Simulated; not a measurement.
# SrRe2Sn2, r2SCAN: a self-consistent calculation at fixed positions

Program: an electronic-structure code (development build), plane waves with its own PAW datasets. The cell is a known structure type with other elements put in, then strained and with its atoms displaced. It was generated, and needn't be a real material.

## Input

Lengths are in Å, energies in eV and positions fractional. Keys for the starting density, mixing and convergence are left out.

```yaml
crystal:
  lattice:
    - [0.035305, 4.719451, -0.015472]
    - [4.685543, 0.035305, -0.008801]
    - [2.370807, 2.395632, -5.561871]
  atoms:
    - { symbol: Sr, position: [0.990693, 0.025551, 0.999652] }
    - { symbol: Re, position: [0.746941, 0.259127, 0.503668] }
    - { symbol: Re, position: [0.249277, 0.720923, 0.502994] }
    - { symbol: Sn, position: [0.37022, 0.372934, 0.263323] }
    - { symbol: Sn, position: [0.622836, 0.638259, 0.757911] }
kpoints:
  mp_grid: { grid: [4, 4, 3], shift: [0.0, 0.0, 0.0] }
magnetization:
  spin_polarized: false
scf:
  occupations: { method: fermi_dirac, width: 0.018 }
  lower_state_search: "off"
hamiltonian:
  pseudopotentials: { kind: paw }
  xc: r2scan
basis:
  ecutwfc: 500
```

## Result

- Free energy: -37391.5799 eV per cell, -7478.3160 eV per atom (its zero depends on the PAW datasets)
- Energy extrapolated to zero smearing: -37391.5765 eV per cell
- Valence electrons: 68
- k-points at the start of the run: 26
- Spin: not polarised

Electrons near each atom are the smooth valence density's integral over a sphere (radii in Å: Sr 1.40, Re 1.40, Sn 1.40). The spheres may overlap, only waves up to 11 Å⁻¹ are summed, and the values aren't ionic charges.

| Atom | Electrons |
|---|---|
| Sr 1 | 7.99 |
| Re 2 | 13.43 |
| Re 3 | 13.45 |
| Sn 4 | 12.58 |
| Sn 5 | 12.51 |

Long-wave Fourier components of the smooth valence density, as its integral over the cell times exp(-iG·r), in electrons:

| h k l | d, Å | Re | Im |
|---|---|---|---|
| 0 0 1 | 5.550 | -17.8 | 0.57 |
| 1 0 1 | 4.353 | -8.12 | 1.06 |
| 1 0 0 | 4.333 | -8.41 | 0.06 |
| 0 1 1 | 4.322 | -6.10 | 0.62 |
| 0 1 0 | 4.311 | -10.4 | -0.73 |
| 1 1 1 | 3.350 | 4.72 | -2.96 |
| 1 -1 0 | 3.300 | 4.67 | 3.06 |
| 1 0 2 | 2.921 | 15.9 | -1.01 |
| 0 1 2 | 2.909 | 13.3 | -2.59 |
| 1 0 -1 | 2.902 | 16.0 | 1.26 |
| 0 1 -1 | 2.898 | 18.1 | -0.19 |
| 1 1 2 | 2.877 | 20.2 | 0.04 |
| 1 1 0 | 2.859 | 18.8 | 0.75 |
| 1 -1 1 | 2.839 | 18.6 | -0.17 |

This state isn't known to be the ground state.
